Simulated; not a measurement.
# Ge2Mn2Lu, PBE0: a self-consistent calculation at fixed positions

Program: an electronic-structure code (development build), plane waves with its own PAW datasets. The cell is a known structure type with other elements put in, at an estimated volume. It was generated, and needn't be a real material.

## Input

Lengths are in Å, energies in eV and positions fractional. Keys for the starting density, mixing and convergence are left out.

```yaml
crystal:
  lattice:
    - [0.0, 3.976825, 0.0]
    - [3.976825, 0.0, 0.0]
    - [1.988413, 1.988413, -5.296362]
  atoms:
    - { symbol: Ge, position: [0.375, 0.375, 0.25] }
    - { symbol: Ge, position: [0.625, 0.625, 0.75] }
    - { symbol: Mn, position: [0.75, 0.25, 0.5], spin: -4.5 }
    - { symbol: Mn, position: [0.25, 0.75, 0.5], spin: 4.5 }
    - { symbol: Lu, position: [0.0, 0.0, 0.0] }
kpoints:
  mp_grid: { grid: [5, 5, 4], shift: [0, 0, 0] }
magnetization:
  spin_polarized: true
scf:
  occupations: { method: fermi_dirac }
hamiltonian:
  pseudopotentials: { kind: paw }
  xc: pbe0
basis:
  ecutwfc: 420
```

## Result

- Free energy: -31119.5778 eV per cell, -6223.9156 eV per atom (its zero depends on the PAW datasets)
- Energy extrapolated to zero smearing: -31119.5670 eV per cell
- Valence electrons: 83
- k-points at the start of the run: 33
- Spin: collinear
- Total spin moment of the cell: about 0.0 μB

Electrons near each atom are the smooth valence density's integral over a sphere (radii in Å: Ge 1.40, Mn 1.40, Lu 1.40). The spheres may overlap, only waves up to 11 Å⁻¹ are summed, and the values aren't ionic charges. The spin moments are the program's own, from other spheres that don't overlap.

| Atom | Electrons | Spin moment, μB |
|---|---|---|
| Ge 1 | 13.44 | 0.00 |
| Ge 2 | 13.44 | 0.00 |
| Mn 3 | 14.65 | -3.58 |
| Mn 4 | 14.65 | 3.58 |
| Lu 5 | 22.73 | 0.00 |

Long-wave Fourier components of the smooth valence density, as its integral over the cell times exp(-iG·r), in electrons:

| h k l | d, Å | Re | Im |
|---|---|---|---|
| 0 0 1 | 5.296 | -4.68 | 0.00 |
| 0 1 0 | 3.723 | 3.80 | 0.00 |
| 0 1 1 | 3.723 | 3.79 | 0.00 |
| 1 0 0 | 3.723 | 3.80 | 0.00 |
| 1 0 1 | 3.723 | 3.79 | 0.00 |
| 1 1 1 | 2.812 | 15.2 | 0.00 |
| 1 -1 0 | 2.812 | 15.2 | 0.00 |
| 0 0 2 | 2.648 | 16.8 | 0.00 |
| 0 1 2 | 2.640 | 28.5 | 0.00 |
| 0 1 -1 | 2.640 | 28.5 | 0.00 |
| 1 0 2 | 2.640 | 28.5 | 0.00 |
| 1 0 -1 | 2.640 | 28.5 | 0.00 |
| 1 1 0 | 2.484 | 33.3 | 0.00 |
| 1 1 2 | 2.484 | 33.3 | 0.00 |

This state isn't known to be the ground state.
